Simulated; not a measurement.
# MoSe2, HSE06: a self-consistent calculation at fixed positions

Program: an electronic-structure code (development build), plane waves with its own PAW datasets. The cell is a known structure type with other elements put in, then strained and with its atoms displaced. It was generated, and needn't be a real material.

## Input

Lengths are in Å, energies in eV and positions fractional. Keys for the starting density, mixing and convergence are left out.

```yaml
crystal:
  lattice:
    - [1.821083, 3.145909, -0.00968]
    - [-1.837036, 3.15512, -0.014549]
    - [0.00784, -0.022522, 5.875373]
  atoms:
    - { symbol: Mo, position: [0.995578, 0.95929, 0.009945], spin: 2.0 }
    - { symbol: Se, position: [0.352535, 0.323014, 0.253266] }
    - { symbol: Se, position: [0.657005, 0.649591, 0.759344] }
kpoints:
  mp_grid: { grid: [3, 3, 2], shift: [0, 0, 0] }
magnetization:
  spin_polarized: true
scf:
  occupations: { method: fermi_dirac }
hamiltonian:
  pseudopotentials: { kind: paw }
  xc: hse06
basis:
  ecutwfc: 420
```

## Result

The hybrid ran on the mesh above. Its free energy and density were then corrected to a 6×6×3 mesh, by adding the change that a PBE run showed between the two meshes.

- Free energy: -15899.6918 eV per cell, -5299.8973 eV per atom (its zero depends on the PAW datasets)
- Valence electrons: 46
- k-points at the start of the run: 10
- Spin: collinear
- Total spin moment of the cell: about 0.2 μB

Electrons near each atom are the smooth valence density's integral over a sphere (radii in Å: Mo 1.40, Se 1.40). The spheres may overlap, only waves up to 11 Å⁻¹ are summed, and the values aren't ionic charges. The spin moments are the program's own, from other spheres that don't overlap.

| Atom | Electrons | Spin moment, μB |
|---|---|---|
| Mo 1 | 12.61 | 0.25 |
| Se 2 | 15.15 | -0.04 |
| Se 3 | 15.10 | -0.04 |

Long-wave Fourier components of the smooth valence density, as its integral over the cell times exp(-iG·r), in electrons:

| h k l | d, Å | Re | Im |
|---|---|---|---|
| 0 0 1 | 5.875 | 12.2 | -0.75 |
| 0 1 0 | 3.171 | -3.80 | 1.06 |
| 1 0 0 | 3.157 | -4.87 | 0.62 |
| 1 1 0 | 3.150 | -1.25 | 1.78 |
| 0 0 2 | 2.938 | -14.0 | 0.77 |
| 0 1 -1 | 2.797 | 24.0 | 4.42 |
| 1 1 -1 | 2.785 | -12.4 | 0.59 |
| 0 1 1 | 2.783 | -11.0 | 0.55 |
| 1 0 -1 | 2.783 | 23.6 | 0.80 |
| 1 0 1 | 2.779 | -10.1 | 0.96 |
| 1 1 1 | 2.768 | 25.5 | 1.87 |
| 0 1 -2 | 2.162 | 13.6 | 3.32 |
| 1 1 -2 | 2.157 | 10.5 | 2.79 |
| 1 0 -2 | 2.152 | 14.9 | 1.23 |

This state isn't known to be the ground state.
